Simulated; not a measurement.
# Sb4V2O10, a composed functional: a self-consistent calculation at fixed positions

Program: an electronic-structure code (development build), plane waves with its own PAW datasets. The cell is strained, with displaced atoms. It was generated, and needn't be a real material.

## Input

Lengths are in Å, energies in eV and positions fractional. Keys for the starting density, mixing and convergence are left out.

```yaml
crystal:
  lattice:
    - [9.05633003, 2.60199525, 0.07361461]
    - [8.97361382, -2.29150742, 0.13074398]
    - [0.4325948, 0.0738211, -5.62174496]
  atoms:
    - { symbol: Sb, position: [0.88291096, 0.44061604, 0.84524493] }
    - { symbol: Sb, position: [0.55725289, 0.1170269, 0.6495247] }
    - { symbol: Sb, position: [0.11956936, 0.55691838, 0.15371315] }
    - { symbol: Sb, position: [0.4433089, 0.87908119, 0.34404829] }
    - { symbol: V, position: [0.36882645, 0.63289601, 0.75106523], spin: -2.0 }
    - { symbol: V, position: [0.62984972, 0.37090433, 0.25649036], spin: 2.0 }
    - { symbol: O, position: [0.04202198, 0.95788233, 0.7478752] }
    - { symbol: O, position: [0.96251275, 0.03703942, 0.25273226] }
    - { symbol: O, position: [0.56624838, 0.57920051, 0.97686981] }
    - { symbol: O, position: [0.41919598, 0.43819615, 0.52017312] }
    - { symbol: O, position: [0.4379837, 0.42107223, 0.02262326] }
    - { symbol: O, position: [0.576524, 0.56558866, 0.481796] }
    - { symbol: O, position: [0.61849613, 0.7901881, 0.64982489] }
    - { symbol: O, position: [0.20914999, 0.37684158, 0.85195621] }
    - { symbol: O, position: [0.37767054, 0.20950235, 0.34959185] }
    - { symbol: O, position: [0.78826726, 0.62222737, 0.14790008] }
kpoints:
  mp_grid: { grid: [4, 4, 3], shift: [0.5, 0.5, 0.0] }
magnetization:
  spin_polarized: true
scf:
  occupations: { method: fermi_dirac, width: 0.0175 }
hamiltonian:
  pseudopotentials: { kind: paw }
  xc: { exchange: { rpbe: 0.75, b88: 0.25 }, correlation: lda }
basis:
  ecutwfc: 420
```

## Result

- Free energy: -37872.4485 eV per cell, -2367.0280 eV per atom (its zero depends on the PAW datasets)
- Energy extrapolated to zero smearing: -37872.4485 eV per cell
- Valence electrons: 146
- k-points at the start of the run: 24
- Spin: collinear
- Total spin moment of the cell: about 0.0 μB

Electrons near each atom are the smooth valence density's integral over a sphere (radii in Å: Sb 1.40, V 1.40, O 0.95). The spheres may overlap, only waves up to 11 Å⁻¹ are summed, and the values aren't ionic charges. The spin moments are the program's own, from other spheres that don't overlap.

| Atom | Electrons | Spin moment, μB |
|---|---|---|
| Sb 1 | 13.23 | 0.00 |
| Sb 2 | 13.18 | 0.00 |
| Sb 3 | 13.20 | 0.00 |
| Sb 4 | 13.22 | 0.00 |
| V 5 | 13.63 | -0.64 |
| V 6 | 13.49 | 0.66 |
| O 7 | 5.74 | 0.07 |
| O 8 | 5.70 | -0.07 |
| O 9 | 5.76 | 0.00 |
| O 10 | 5.78 | 0.00 |
| O 11 | 5.75 | -0.01 |
| O 12 | 5.80 | 0.00 |
| O 13 | 5.76 | 0.00 |
| O 14 | 5.77 | 0.00 |
| O 15 | 5.77 | 0.00 |
| O 16 | 5.78 | 0.00 |

Long-wave Fourier components of the smooth valence density, as its integral over the cell times exp(-iG·r), in electrons:

| h k l | d, Å | Re | Im |
|---|---|---|---|
| 1 1 0 | 8.993 | 6.06 | -0.63 |
| 0 0 1 | 5.625 | -0.65 | -0.15 |
| 1 1 1 | 4.914 | -0.04 | -0.33 |
| 1 0 0 | 4.758 | -32.9 | -0.38 |
| 0 1 0 | 4.681 | -32.5 | 0.48 |
| 1 1 -1 | 4.636 | -1.12 | -0.28 |
| 2 2 0 | 4.496 | 8.77 | -0.25 |
| 2 1 0 | 3.851 | 13.0 | 0.25 |
| 1 2 0 | 3.731 | 12.8 | 0.78 |
| 1 0 1 | 3.707 | 26.0 | 0.03 |
| 2 2 1 | 3.629 | -0.21 | 0.73 |
| 0 1 -1 | 3.609 | -22.6 | 0.23 |
| 0 1 1 | 3.587 | -25.5 | 0.26 |
| 1 0 -1 | 3.563 | 22.8 | -0.55 |

This state isn't known to be the ground state.
